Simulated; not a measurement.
# Sr2Zn4, a composed functional: a self-consistent calculation at fixed positions

Program: an electronic-structure code (development build), plane waves with its own PAW datasets. The cell is a crystal's, with a point defect. It was generated, and needn't be a real material.

## Input

Lengths are in Å, energies in eV and positions fractional. Keys for the starting density, mixing and convergence are left out.

```yaml
crystal:
  lattice:
    - [-2.458207, 3.908517, 3.95271]
    - [4.740164, -0.049404, -0.058465]
    - [2.377625, 3.874588, -3.968137]
  atoms:
    - { symbol: Sr, position: [0.299291, 0.054116, 0.202138] }
    - { symbol: Zn, position: [0.700948, 0.962465, 0.792545] }
    - { symbol: Zn, position: [0.274394, 0.345482, 0.588722] }
    - { symbol: Zn, position: [0.889016, 0.307657, 0.234775] }
    - { symbol: Sr, position: [0.720405, 0.660489, 0.383587] }
    - { symbol: Zn, position: [0.10678, 0.658797, 0.782181] }
kpoints:
  mp_grid: { grid: [3, 5, 3], shift: [0.5, 0.0, 0.0] }
magnetization:
  spin_polarized: false
scf:
  occupations: { method: fermi_dirac, width: 0.102 }
  lower_state_search: "off"
hamiltonian:
  pseudopotentials: { kind: paw }
  xc: { exchange: r2scan, correlation: pbe }
basis:
  ecutwfc: 500
```

## Result

- Free energy: -20407.3974 eV per cell, -3401.2329 eV per atom (its zero depends on the PAW datasets)
- Energy extrapolated to zero smearing: -20407.3422 eV per cell
- Valence electrons: 68
- k-points at the start of the run: 23
- Spin: not polarised

Electrons near each atom are the smooth valence density's integral over a sphere (radii in Å: Sr 1.40, Zn 1.40). The spheres may overlap, only waves up to 11 Å⁻¹ are summed, and the values aren't ionic charges.

| Atom | Electrons |
|---|---|
| Sr 1 | 8.05 |
| Zn 2 | 10.91 |
| Zn 3 | 11.18 |
| Zn 4 | 11.27 |
| Sr 5 | 8.26 |
| Zn 6 | 11.06 |

Long-wave Fourier components of the smooth valence density, as its integral over the cell times exp(-iG·r), in electrons:

| h k l | d, Å | Re | Im |
|---|---|---|---|
| 0 0 1 | 5.542 | -6.53 | 3.49 |
| 1 0 0 | 5.518 | 7.94 | 0.11 |
| 1 -1 -1 | 4.103 | -3.37 | -0.71 |
| 1 -1 0 | 4.085 | -3.73 | 7.13 |
| 0 1 0 | 4.015 | -2.27 | -3.57 |
| 0 1 1 | 4.010 | -3.61 | 4.85 |
| 1 0 -1 | 3.930 | -3.69 | 4.90 |
| 1 0 1 | 3.891 | 9.69 | 2.74 |
| 2 -1 -1 | 2.859 | -14.9 | 5.85 |
| 2 -1 0 | 2.846 | -24.3 | -4.26 |
| 1 -1 -2 | 2.840 | 18.3 | 1.07 |
| 1 -1 1 | 2.822 | -19.7 | -0.99 |
| 0 1 -1 | 2.806 | 19.2 | 2.30 |
| 0 1 2 | 2.801 | -20.8 | 0.64 |

This state isn't known to be the ground state.
